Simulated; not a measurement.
# Ge4Nd2, a composed functional: a self-consistent calculation at fixed positions

Program: an electronic-structure code (development build), plane waves with its own PAW datasets. The cell is a known structure type with other elements put in, at an estimated volume. It was generated, and needn't be a real material.

## Input

Lengths are in Å, energies in eV and positions fractional. Keys for the starting density, mixing and convergence are left out.

```yaml
crystal:
  lattice:
    - [0.0, 4.258846, 0.0]
    - [4.258846, 0.0, 0.0]
    - [2.129423, 2.129423, -7.023833]
  atoms:
    - { symbol: Ge, position: [0.416, 0.416, 0.168] }
    - { symbol: Ge, position: [0.166, 0.666, 0.668] }
    - { symbol: Ge, position: [0.334, 0.834, 0.332] }
    - { symbol: Ge, position: [0.584, 0.584, 0.832] }
    - { symbol: Nd, position: [0.0, 0.0, 0.0] }
    - { symbol: Nd, position: [0.75, 0.25, 0.5] }
kpoints:
  mp_grid: { grid: [5, 5, 3], shift: [0.0, 0.0, 0.0] }
magnetization:
  spin_polarized: false
scf:
  occupations: { method: fermi_dirac, width: 0.0534 }
  lower_state_search: "off"
hamiltonian:
  pseudopotentials: { kind: paw }
  xc: { exchange: rpw86, correlation: lda }
basis:
  ecutwfc: 420
```

## Result

- Free energy: -32364.9381 eV per cell, -5394.1564 eV per atom (its zero depends on the PAW datasets)
- Energy extrapolated to zero smearing: -32364.7794 eV per cell
- Valence electrons: 84
- k-points at the start of the run: 24
- Spin: not polarised

Electrons near each atom are the smooth valence density's integral over a sphere (radii in Å: Ge 1.40, Nd 1.40). The spheres may overlap, only waves up to 11 Å⁻¹ are summed, and the values aren't ionic charges.

| Atom | Electrons |
|---|---|
| Ge 1 | 13.34 |
| Ge 2 | 13.34 |
| Ge 3 | 13.34 |
| Ge 4 | 13.34 |
| Nd 5 | 11.68 |
| Nd 6 | 11.68 |

Long-wave Fourier components of the smooth valence density, as its integral over the cell times exp(-iG·r), in electrons:

| h k l | d, Å | Re | Im |
|---|---|---|---|
| 0 1 0 | 4.076 | -10.5 | 10.5 |
| 0 1 1 | 4.076 | -10.5 | -10.5 |
| 1 0 0 | 4.076 | -10.5 | -10.5 |
| 1 0 1 | 4.076 | -10.5 | 10.5 |
| 0 0 2 | 3.512 | -6.20 | 0.00 |
| 0 1 2 | 3.151 | 7.16 | -7.16 |
| 0 1 -1 | 3.151 | 7.16 | 7.16 |
| 1 0 2 | 3.151 | 7.16 | 7.16 |
| 1 0 -1 | 3.151 | 7.16 | -7.16 |
| 1 1 0 | 2.768 | 30.1 | 0.00 |
| 1 1 2 | 2.768 | 30.1 | 0.00 |
| 1 -1 1 | 2.768 | 30.1 | 0.00 |
| 1 -1 -1 | 2.768 | 30.1 | 0.00 |
| 0 1 3 | 2.345 | 19.1 | 19.1 |

A later search on this cell and these settings reached a state 7.5 meV per atom lower, so the state above isn't the ground state.
